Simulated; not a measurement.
# H8N3Na4, a composed functional: a self-consistent calculation at fixed positions

Program: an electronic-structure code (development build), plane waves with its own PAW datasets. The cell is a crystal's, with a point defect. It was generated, and needn't be a real material.

## Input

Lengths are in Å, energies in eV and positions fractional. Keys for the starting density, mixing and convergence are left out.

```yaml
crystal:
  lattice:
    - [-4.394735, -0.079297, 3.912166]
    - [4.558609, 0.014688, 4.094093]
    - [0.136843, 5.184791, 3.961227]
  atoms:
    - { symbol: H, position: [0.354634, 0.437012, 0.859736] }
    - { symbol: H, position: [0.298342, 0.213821, 0.125264] }
    - { symbol: H, position: [0.597589, 0.678184, 0.102258] }
    - { symbol: H, position: [0.784565, 0.724096, 0.883787] }
    - { symbol: H, position: [0.417454, 0.845099, 0.624583] }
    - { symbol: H, position: [0.46608, 0.051756, 0.373249] }
    - { symbol: H, position: [0.15913, 0.591907, 0.393814] }
    - { symbol: H, position: [0.974861, 0.57843, 0.596061] }
    - { symbol: "N", position: [0.238935, 0.233168, 0.996618] }
    - { symbol: "N", position: [0.742836, 0.742377, 0.027012] }
    - { symbol: "N", position: [0.977568, 0.478969, 0.515972] }
    - { symbol: Na, position: [0.887534, 0.862622, 0.279947] }
    - { symbol: Na, position: [0.146814, 0.169357, 0.690685] }
    - { symbol: Na, position: [0.884563, 0.371876, 0.212707] }
    - { symbol: Na, position: [0.601958, 0.114679, 0.778891] }
kpoints:
  mp_grid: { grid: [4, 4, 4], shift: [0.5, 0.5, 0.5] }
magnetization:
  spin_polarized: false
scf:
  occupations: { method: fermi_dirac }
  lower_state_search: "off"
hamiltonian:
  pseudopotentials: { kind: paw }
  xc: { exchange: r2scan, correlation: pbesol }
basis:
  ecutwfc: 500
```

## Result

- Free energy: -7248.0532 eV per cell, -483.2035 eV per atom (its zero depends on the PAW datasets)
- Energy extrapolated to zero smearing: -7248.0020 eV per cell
- Valence electrons: 59
- k-points at the start of the run: 32
- Spin: not polarised

Electrons near each atom are the smooth valence density's integral over a sphere (radii in Å: H 0.66, N 1.02, Na 1.40). The spheres may overlap, only waves up to 11 Å⁻¹ are summed, and the values aren't ionic charges.

| Atom | Electrons |
|---|---|
| H 1 | 0.82 |
| H 2 | 1.03 |
| H 3 | 1.65 |
| H 4 | 1.16 |
| H 5 | 0.53 |
| H 6 | 0.54 |
| H 7 | 1.04 |
| H 8 | 1.12 |
| N 9 | 5.22 |
| N 10 | 5.64 |
| N 11 | 5.39 |
| Na 12 | 8.34 |
| Na 13 | 8.32 |
| Na 14 | 8.29 |
| Na 15 | 8.31 |

Long-wave Fourier components of the smooth valence density, as its integral over the cell times exp(-iG·r), in electrons:

| h k l | d, Å | Re | Im |
|---|---|---|---|
| 0 1 1 | 5.263 | 13.6 | 7.58 |
| 0 1 0 | 5.254 | 3.99 | -10.7 |
| 0 0 1 | 5.216 | 3.55 | -0.50 |
| 1 0 0 | 5.158 | 13.4 | 8.14 |
| 1 0 1 | 5.043 | 3.88 | -8.64 |
| 1 -1 0 | 4.473 | 4.13 | -0.47 |
| 1 1 1 | 4.000 | -3.95 | -2.72 |
| 1 -1 -1 | 3.432 | 10.2 | 1.26 |
| 1 -1 1 | 3.360 | 7.21 | -1.31 |
| 1 1 0 | 3.200 | -18.4 | -1.53 |
| 1 1 2 | 3.149 | -22.4 | -0.61 |
| 0 2 1 | 3.045 | 12.7 | -1.00 |
| 1 0 -1 | 3.023 | -16.1 | 13.8 |
| 0 1 2 | 3.022 | -15.5 | 11.8 |

This state isn't known to be the ground state.
